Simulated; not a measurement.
# La2Br2, r2SCAN: a self-consistent calculation at fixed positions

Program: an electronic-structure code (development build), plane waves with its own PAW datasets. The cell is a known structure type with other elements put in, at an estimated volume. It was generated, and needn't be a real material.

## Input

Lengths are in Å, energies in eV and positions fractional. Keys for the starting density, mixing and convergence are left out.

```yaml
crystal:
  lattice:
    - [4.246799, 0.0, 0.0]
    - [-2.123399, 3.67784, 0.0]
    - [-2.123399, 1.225947, 9.521986]
  atoms:
    - { symbol: La, position: [0.22101, 0.77899, 0.66303] }
    - { symbol: La, position: [0.77899, 0.22101, 0.33697] }
    - { symbol: Br, position: [0.3843, 0.6157, 0.1529] }
    - { symbol: Br, position: [0.6157, 0.3843, 0.8471] }
kpoints:
  mp_grid: { grid: [5, 5, 2], shift: [0.5, 0.5, 0.0] }
magnetization:
  spin_polarized: false
scf:
  occupations: { method: cold, width: 0.0111 }
  lower_state_search: "off"
hamiltonian:
  pseudopotentials: { kind: paw }
  xc: r2scan
basis:
  ecutwfc: 500
```

## Result

- Free energy: -18120.5064 eV per cell, -4530.1266 eV per atom (its zero depends on the PAW datasets)
- Energy extrapolated to zero smearing: -18120.5063 eV per cell
- Valence electrons: 36
- k-points at the start of the run: 18
- Spin: not polarised

Electrons near each atom are the smooth valence density's integral over a sphere (radii in Å: La 1.40, Br 1.40). The spheres may overlap, only waves up to 11 Å⁻¹ are summed, and the values aren't ionic charges.

| Atom | Electrons |
|---|---|
| La 1 | 8.13 |
| La 2 | 8.13 |
| Br 3 | 6.16 |
| Br 4 | 6.16 |

Long-wave Fourier components of the smooth valence density, as its integral over the cell times exp(-iG·r), in electrons:

| h k l | d, Å | Re | Im |
|---|---|---|---|
| 0 0 1 | 9.522 | -2.81 | 0.00 |
| 0 0 2 | 4.761 | -9.51 | 0.00 |
| 0 1 0 | 3.648 | -3.92 | 0.00 |
| 1 0 0 | 3.648 | -3.92 | 0.00 |
| 1 -1 -1 | 3.648 | -3.92 | 0.00 |
| 0 1 1 | 3.562 | -8.53 | 0.00 |
| 1 0 -1 | 3.562 | -8.53 | 0.00 |
| 1 -1 0 | 3.562 | -8.53 | 0.00 |
| 0 1 -1 | 3.270 | 0.27 | 0.00 |
| 1 0 1 | 3.270 | 0.27 | 0.00 |
| 1 -1 -2 | 3.270 | 0.25 | 0.00 |
| 0 0 3 | 3.174 | 2.47 | 0.00 |
| 0 1 2 | 3.092 | 11.9 | 0.00 |
| 1 0 -2 | 3.092 | 11.9 | 0.00 |

This state isn't known to be the ground state.
